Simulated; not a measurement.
# Cs2S4Ag6, PBE: a self-consistent calculation at fixed positions

Program: an electronic-structure code (development build), plane waves with its own PAW datasets. The cell is strained, with displaced atoms. It was generated, and needn't be a real material.

## Input

Lengths are in Å, energies in eV and positions fractional. Keys for the starting density, mixing and convergence are left out.

```yaml
crystal:
  lattice:
    - [0.01834, 4.453129, -0.109956]
    - [8.642153, -2.192269, -0.029205]
    - [3.839427, 0.225032, -8.148564]
  atoms:
    - { symbol: Cs, position: [0.134797, 0.249093, 0.966767] }
    - { symbol: Cs, position: [0.881045, 0.739275, 0.042253] }
    - { symbol: S, position: [0.188077, 0.392074, 0.315865] }
    - { symbol: S, position: [0.75597, 0.60161, 0.692809] }
    - { symbol: Ag, position: [0.594237, 0.205761, 0.35658] }
    - { symbol: Ag, position: [0.393065, 0.812314, 0.617666] }
    - { symbol: Ag, position: [0.697999, 0.367009, 0.592612] }
    - { symbol: Ag, position: [0.311232, 0.625888, 0.39847] }
    - { symbol: Ag, position: [0.014091, 0.140941, 0.591134] }
    - { symbol: Ag, position: [0.924021, 0.87824, 0.410915] }
    - { symbol: S, position: [0.514416, 0.029826, 0.762004] }
    - { symbol: S, position: [0.520795, 0.953413, 0.220505] }
kpoints:
  mp_grid: { grid: [4, 3, 3], shift: [0.0, 0.0, 0.0] }
magnetization:
  spin_polarized: false
scf:
  occupations: { method: fermi_dirac }
  lower_state_search: "off"
hamiltonian:
  pseudopotentials: { kind: paw }
  xc: pbe
basis:
  ecutwfc: 420
```

## Result

- Free energy: -60497.0723 eV per cell, -5041.4227 eV per atom (its zero depends on the PAW datasets)
- Energy extrapolated to zero smearing: -60497.0675 eV per cell
- Valence electrons: 156
- k-points at the start of the run: 19
- Spin: not polarised

Electrons near each atom are the smooth valence density's integral over a sphere (radii in Å: Cs 1.40, S 1.32, Ag 1.40). The spheres may overlap, only waves up to 11 Å⁻¹ are summed, and the values aren't ionic charges.

| Atom | Electrons |
|---|---|
| Cs 1 | 6.70 |
| Cs 2 | 6.70 |
| S 3 | 5.29 |
| S 4 | 5.19 |
| Ag 5 | 17.92 |
| Ag 6 | 17.96 |
| Ag 7 | 17.99 |
| Ag 8 | 18.01 |
| Ag 9 | 18.13 |
| Ag 10 | 18.01 |
| S 11 | 5.27 |
| S 12 | 5.22 |

Long-wave Fourier components of the smooth valence density, as the integral over the cell of the density times exp(-iG·r), in electrons:

| h k l | d, Å | Re | Im |
|---|---|---|---|
| 0 0 1 | 8.103 | -71.6 | -2.78 |
| 0 1 0 | 7.790 | 12.8 | -2.26 |
| 0 1 1 | 7.470 | -0.04 | 1.81 |
| 0 1 -1 | 4.688 | -7.52 | -0.21 |
| 0 1 2 | 4.480 | -6.11 | 0.05 |
| 0 2 1 | 4.320 | 5.98 | -3.22 |
| 1 -1 0 | 4.294 | -10.6 | 6.11 |
| 1 0 0 | 4.261 | -5.96 | 5.88 |
| 1 0 1 | 4.062 | 1.81 | -1.88 |
| 0 0 2 | 4.052 | 16.2 | -0.94 |
| 1 -1 -1 | 3.911 | 9.12 | -3.75 |
| 0 2 0 | 3.895 | -27.3 | 2.95 |
| 0 2 2 | 3.735 | -0.15 | 6.05 |
| 1 -1 1 | 3.687 | 11.3 | -6.84 |

This state isn't known to be the ground state.
